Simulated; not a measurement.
# Au2Se4Na2, PBE: a self-consistent calculation at fixed positions

Program: an electronic-structure code (development build), plane waves with its own PAW datasets. The cell is a known structure type with other elements put in, at an estimated volume. It was generated, and needn't be a real material.

## Input

Lengths are in Å, energies in eV and positions fractional. Keys for the starting density, mixing and convergence are left out.

```yaml
crystal:
  lattice:
    - [7.241781, 0.0, 0.0]
    - [0.0, 7.241781, 0.0]
    - [0.0, 0.0, 3.447348]
  atoms:
    - { symbol: Au, position: [0.5, 0.0, 0.0] }
    - { symbol: Au, position: [0.0, 0.5, 0.0] }
    - { symbol: Se, position: [0.347, 0.1528, 0.5] }
    - { symbol: Se, position: [0.8472, 0.347, 0.5] }
    - { symbol: Se, position: [0.653, 0.8472, 0.5] }
    - { symbol: Se, position: [0.1528, 0.653, 0.5] }
    - { symbol: Na, position: [0.0, 0.0, 0.0] }
    - { symbol: Na, position: [0.5, 0.5, 0.0] }
kpoints:
  mp_grid: { grid: [3, 3, 5], shift: [0.0, 0.0, 0.5] }
magnetization:
  spin_polarized: false
scf:
  occupations: { method: methfessel_paxton, width: 0.0147 }
  lower_state_search: "off"
hamiltonian:
  pseudopotentials: { kind: paw }
  xc: pbe
basis:
  ecutwfc: 420
```

## Result

- Free energy: -51149.9989 eV per cell, -6393.7499 eV per atom (its zero depends on the PAW datasets)
- Energy extrapolated to zero smearing: -51149.9989 eV per cell
- Valence electrons: 120
- k-points at the start of the run: 9
- Spin: not polarised

Electrons near each atom are the smooth valence density's integral over a sphere (radii in Å: Au 1.40, Se 1.40, Na 1.40). The spheres may overlap, only waves up to 11 Å⁻¹ are summed, and the values aren't ionic charges.

| Atom | Electrons |
|---|---|
| Au 1 | 18.33 |
| Au 2 | 18.33 |
| Se 3 | 15.33 |
| Se 4 | 15.33 |
| Se 5 | 15.33 |
| Se 6 | 15.33 |
| Na 7 | 8.19 |
| Na 8 | 8.19 |

Long-wave Fourier components of the smooth valence density, as the integral over the cell of the density times exp(-iG·r), in electrons:

| h k l | d, Å | Re | Im |
|---|---|---|---|
| 0 1 0 | 7.242 | 0.03 | 0.00 |
| 1 0 0 | 7.242 | 0.03 | 0.00 |
| 1 1 0 | 5.121 | -34.1 | 0.00 |
| 1 -1 0 | 5.121 | -34.1 | 0.00 |
| 0 2 0 | 3.621 | 24.3 | 0.00 |
| 2 0 0 | 3.621 | 24.3 | 0.00 |
| 0 0 1 | 3.447 | -7.69 | 0.00 |
| 1 2 0 | 3.239 | -35.1 | 0.00 |
| 1 -2 0 | 3.239 | 35.0 | 0.00 |
| 2 1 0 | 3.239 | 35.0 | 0.00 |
| 2 -1 0 | 3.239 | -35.1 | 0.00 |
| 0 1 1 | 3.113 | -0.02 | 0.00 |
| 0 1 -1 | 3.113 | -0.02 | 0.00 |
| 1 0 1 | 3.113 | -0.02 | 0.00 |

This state isn't known to be the ground state.
